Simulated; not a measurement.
# BrI2HLi6, PBE: a self-consistent calculation at fixed positions

Program: an electronic-structure code (development build), plane waves with its own PAW datasets. The cell is a known structure type with other elements put in, then strained and with its atoms displaced. It was generated, and needn't be a real material.

## Input

Lengths are in Å, energies in eV and positions fractional. Keys for the starting density, mixing and convergence are left out.

```yaml
crystal:
  lattice:
    - [-0.072553, 4.616911, 4.738952]
    - [4.728617, -0.008306, 4.674705]
    - [4.743452, 4.567499, -0.02314]
  atoms:
    - { symbol: Br, position: [0.003571, 0.001954, 0.002969] }
    - { symbol: I, position: [0.751437, 0.741272, 0.750971] }
    - { symbol: I, position: [0.236957, 0.266256, 0.258645] }
    - { symbol: H, position: [0.504619, 0.499124, 0.504432] }
    - { symbol: Li, position: [0.682928, 0.313739, 0.679212] }
    - { symbol: Li, position: [0.678551, 0.322564, 0.309949] }
    - { symbol: Li, position: [0.314311, 0.675428, 0.320318] }
    - { symbol: Li, position: [0.318894, 0.682746, 0.683894] }
    - { symbol: Li, position: [0.687369, 0.693646, 0.307478] }
    - { symbol: Li, position: [0.322353, 0.323786, 0.671793] }
kpoints:
  mp_grid: { grid: [4, 4, 4], shift: [0.0, 0.0, 0.0] }
magnetization:
  spin_polarized: false
scf:
  occupations: { method: fermi_dirac, width: 0.0821 }
  lower_state_search: "off"
hamiltonian:
  pseudopotentials: { kind: paw }
  xc: pbe
basis:
  ecutwfc: 420
```

## Result

- Free energy: -19056.7906 eV per cell, -1905.6791 eV per atom (its zero depends on the PAW datasets)
- Energy extrapolated to zero smearing: -19056.7526 eV per cell
- Valence electrons: 60
- k-points at the start of the run: 36
- Spin: not polarised

Electrons near each atom are the smooth valence density's integral over a sphere (radii in Å: Br 1.40, I 1.40, H 0.66, Li 1.40). The spheres may overlap, only waves up to 11 Å⁻¹ are summed, and the values aren't ionic charges.

| Atom | Electrons |
|---|---|
| Br 1 | 6.07 |
| I 2 | 15.02 |
| I 3 | 15.02 |
| H 4 | 0.75 |
| Li 5 | 2.78 |
| Li 6 | 2.69 |
| Li 7 | 2.73 |
| Li 8 | 2.69 |
| Li 9 | 2.66 |
| Li 10 | 2.76 |

Long-wave Fourier components of the smooth valence density, as its integral over the cell times exp(-iG·r), in electrons:

| h k l | d, Å | Re | Im |
|---|---|---|---|
| 1 0 0 | 5.491 | -0.20 | -0.03 |
| 0 0 1 | 5.414 | -2.14 | -0.22 |
| 0 1 0 | 5.393 | -3.75 | 0.04 |
| 1 1 1 | 5.381 | 0.32 | -0.35 |
| 0 1 1 | 4.771 | -14.9 | 1.48 |
| 1 1 0 | 4.718 | -15.0 | -0.11 |
| 1 0 1 | 4.596 | -14.8 | -0.17 |
| 1 0 -1 | 3.386 | 25.3 | 1.77 |
| 1 -1 0 | 3.330 | 25.0 | 1.34 |
| 1 2 1 | 3.324 | 24.7 | -0.64 |
| 2 1 1 | 3.306 | 24.9 | 0.17 |
| 1 1 2 | 3.290 | 24.7 | -1.37 |
| 0 1 -1 | 3.278 | 24.8 | 0.30 |
| 1 -1 -1 | 2.891 | -0.47 | -0.11 |

This state isn't known to be the ground state.
